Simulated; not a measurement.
# CeS4, B3LYP5: a self-consistent calculation at fixed positions

Program: an electronic-structure code (development build), plane waves with its own PAW datasets. The system is an isolated atom, molecule or cluster in a periodic box.

## Input

Lengths are in Å, energies in eV and positions fractional. Keys for the starting density, mixing and convergence are left out.

```yaml
crystal:
  lattice:
    - [11.714007, 0.0, 0.0]
    - [0.0, 11.714007, 0.0]
    - [0.0, 0.0, 11.714007]
  atoms:
    - { symbol: Ce, position: [0.5, 0.5, 0.5] }
    - { symbol: S, position: [0.641480618, 0.641480618, 0.641480618] }
    - { symbol: S, position: [0.641480618, 0.358519382, 0.358519382] }
    - { symbol: S, position: [0.358519382, 0.641480618, 0.358519382] }
    - { symbol: S, position: [0.358519382, 0.358519382, 0.641480618] }
kpoints:
  mp_grid: { grid: [1, 1, 1], shift: [0, 0, 0] }
magnetization:
  spin_polarized: false
scf:
  occupations: { method: fermi_dirac }
hamiltonian:
  pseudopotentials: { kind: paw }
  xc: b3lyp5
basis:
  ecutwfc: 420
```

## Result

- Free energy: -10199.8449 eV per cell, -2039.9690 eV per atom (its zero depends on the PAW datasets)
- Valence electrons: 36
- Spin: not polarised

Electrons near each atom are the smooth valence density's integral over a sphere (radii in Å: Ce 1.40, S 1.32). The spheres may overlap, only waves up to 11 Å⁻¹ are summed, and the values aren't ionic charges.

| Atom | Electrons |
|---|---|
| Ce 1 | 9.04 |
| S 2 | 4.91 |
| S 3 | 4.91 |
| S 4 | 4.91 |
| S 5 | 4.91 |

Long-wave Fourier components of the smooth valence density, as its integral over the cell times exp(-iG·r), in electrons:

| h k l | d, Å | Re | Im |
|---|---|---|---|
| 0 0 1 | 11.714 | -25.2 | -0.02 |
| 0 1 0 | 11.714 | -25.2 | -0.02 |
| 1 0 0 | 11.714 | -25.2 | 0.02 |
| 0 1 1 | 8.283 | 18.6 | 0.02 |
| 0 1 -1 | 8.283 | 18.6 | 0.00 |
| 1 0 1 | 8.283 | 18.6 | 0.00 |
| 1 0 -1 | 8.283 | 18.6 | -0.02 |
| 1 1 0 | 8.283 | 18.6 | 0.00 |
| 1 -1 0 | 8.283 | 18.6 | -0.02 |
| 1 1 1 | 6.763 | -14.4 | -9.69 |
| 1 1 -1 | 6.763 | -14.4 | 9.69 |
| 1 -1 1 | 6.763 | -14.4 | 9.69 |
| 1 -1 -1 | 6.763 | -14.4 | -9.67 |
| 0 0 2 | 5.857 | 4.71 | 0.03 |

This state isn't known to be the ground state.
